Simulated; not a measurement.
# ScRu3, a composed functional: a self-consistent calculation at fixed positions

Program: an electronic-structure code (development build), plane waves with its own PAW datasets. The cell is a known structure type with other elements put in, at an estimated volume. It was generated, and needn't be a real material.

## Input

Lengths are in Å, energies in eV and positions fractional. Keys for the starting density, mixing and convergence are left out.

```yaml
crystal:
  lattice:
    - [3.837174, 0.0, 0.0]
    - [0.0, 3.837174, 0.0]
    - [0.0, 0.0, 3.837174]
  atoms:
    - { symbol: Sc, position: [0.0, 0.0, 0.0] }
    - { symbol: Ru, position: [0.0, 0.5, 0.5] }
    - { symbol: Ru, position: [0.5, 0.0, 0.5] }
    - { symbol: Ru, position: [0.5, 0.5, 0.0] }
kpoints:
  mp_grid: { grid: [5, 5, 5], shift: [0.5, 0.5, 0.5] }
magnetization:
  spin_polarized: false
scf:
  occupations: { method: fermi_dirac }
  lower_state_search: "off"
hamiltonian:
  pseudopotentials: { kind: paw }
  xc: { exchange: { b88: 0.26, rpbe: 0.74 }, correlation: pbe }
basis:
  ecutwfc: 420
```

## Result

- Free energy: -19805.3635 eV per cell, -4951.3409 eV per atom (its zero depends on the PAW datasets)
- Energy extrapolated to zero smearing: -19805.2543 eV per cell
- Valence electrons: 59
- k-points at the start of the run: 10
- Spin: not polarised

Electrons near each atom are the smooth valence density's integral over a sphere (radii in Å: Sc 1.40, Ru 1.40). The spheres may overlap, only waves up to 11 Å⁻¹ are summed, and the values aren't ionic charges.

| Atom | Electrons |
|---|---|
| Sc 1 | 10.20 |
| Ru 2 | 15.40 |
| Ru 3 | 15.40 |
| Ru 4 | 15.40 |

Long-wave Fourier components of the smooth valence density, as its integral over the cell times exp(-iG·r), in electrons:

| h k l | d, Å | Re | Im |
|---|---|---|---|
| 0 0 1 | 3.837 | -3.92 | 0.00 |
| 0 1 0 | 3.837 | -3.92 | 0.00 |
| 1 0 0 | 3.837 | -3.92 | 0.00 |
| 0 1 1 | 2.713 | -2.93 | 0.00 |
| 0 1 -1 | 2.713 | -2.93 | 0.00 |
| 1 0 1 | 2.713 | -2.93 | 0.00 |
| 1 0 -1 | 2.713 | -2.93 | 0.00 |
| 1 1 0 | 2.713 | -2.93 | 0.00 |
| 1 -1 0 | 2.713 | -2.93 | 0.00 |
| 1 1 1 | 2.215 | 24.9 | 0.00 |
| 1 1 -1 | 2.215 | 24.9 | 0.00 |
| 1 -1 1 | 2.215 | 24.9 | 0.00 |
| 1 -1 -1 | 2.215 | 24.9 | 0.00 |
| 0 0 2 | 1.919 | 19.8 | 0.00 |

This state isn't known to be the ground state.
